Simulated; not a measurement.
# B2Ce6S6, a composed functional: a self-consistent calculation at fixed positions

Program: an electronic-structure code (development build), plane waves with its own PAW datasets. The cell is a known structure type with other elements put in, then strained and with its atoms displaced. It was generated, and needn't be a real material.

## Input

Lengths are in Å, energies in eV and positions fractional. Keys for the starting density, mixing and convergence are left out.

```yaml
crystal:
  lattice:
    - [0.102058, 7.063541, -0.039057]
    - [6.541812, -3.441007, -0.001723]
    - [-2.099234, 3.545229, -7.748983]
  atoms:
    - { symbol: B, position: [0.920006, 0.753439, 0.753867] }
    - { symbol: B, position: [0.094504, 0.26915, 0.26296] }
    - { symbol: Ce, position: [0.618142, 0.301943, 0.502553] }
    - { symbol: Ce, position: [0.812108, 0.187582, 0.985873] }
    - { symbol: Ce, position: [0.39463, 0.682925, 0.492] }
    - { symbol: Ce, position: [0.179583, 0.815159, 0.010478] }
    - { symbol: S, position: [0.657061, 0.747831, 0.745217] }
    - { symbol: S, position: [0.364307, 0.238692, 0.249315] }
    - { symbol: Ce, position: [0.487995, 0.486159, 0.001096] }
    - { symbol: Ce, position: [0.99841, 0.997877, 0.497356] }
    - { symbol: S, position: [0.193377, 0.011416, 0.742052] }
    - { symbol: S, position: [0.922132, 0.485801, 0.744637] }
    - { symbol: S, position: [0.801482, 0.970017, 0.249585] }
    - { symbol: S, position: [0.087263, 0.52075, 0.239408] }
kpoints:
  mp_grid: { grid: [3, 3, 3], shift: [0.5, 0.5, 0.5] }
magnetization:
  spin_polarized: false
scf:
  occupations: { method: fermi_dirac, width: 0.0234 }
  lower_state_search: "off"
hamiltonian:
  pseudopotentials: { kind: paw }
  xc: { exchange: rpbe, correlation: none }
basis:
  ecutwfc: 420
```

## Result

- Free energy: -44634.0628 eV per cell, -3188.1473 eV per atom (its zero depends on the PAW datasets)
- Energy extrapolated to zero smearing: -44634.0124 eV per cell
- Valence electrons: 114
- k-points at the start of the run: 14
- Spin: not polarised

Electrons near each atom are the smooth valence density's integral over a sphere (radii in Å: B 1.15, Ce 1.40, S 1.32). The spheres may overlap, only waves up to 11 Å⁻¹ are summed, and the values aren't ionic charges.

| Atom | Electrons |
|---|---|
| B 1 | 2.99 |
| B 2 | 2.75 |
| Ce 3 | 9.29 |
| Ce 4 | 9.29 |
| Ce 5 | 9.30 |
| Ce 6 | 9.29 |
| S 7 | 5.54 |
| S 8 | 5.48 |
| Ce 9 | 9.34 |
| Ce 10 | 9.34 |
| S 11 | 5.42 |
| S 12 | 5.44 |
| S 13 | 5.34 |
| S 14 | 5.44 |

Long-wave Fourier components of the smooth valence density, as its integral over the cell times exp(-iG·r), in electrons:

| h k l | d, Å | Re | Im |
|---|---|---|---|
| 0 0 1 | 7.736 | -0.42 | -0.38 |
| 0 1 0 | 6.355 | 0.54 | -0.29 |
| 1 0 0 | 6.057 | 3.52 | 0.20 |
| 1 -1 1 | 5.955 | 3.38 | -0.95 |
| 0 1 -1 | 5.708 | 5.51 | -0.52 |
| 1 0 1 | 5.569 | -4.45 | -0.02 |
| 1 -1 0 | 5.424 | 5.11 | -0.86 |
| 0 1 1 | 4.375 | -12.7 | -0.29 |
| 1 0 -1 | 4.238 | 8.43 | -1.86 |
| 1 -1 2 | 4.232 | -7.12 | 0.92 |
| 0 0 2 | 3.868 | 13.0 | -0.13 |
| 0 1 -2 | 3.779 | -1.20 | -1.87 |
| 1 1 0 | 3.779 | 24.0 | 2.32 |
| 1 0 2 | 3.762 | -13.2 | -0.24 |

This state isn't known to be the ground state.
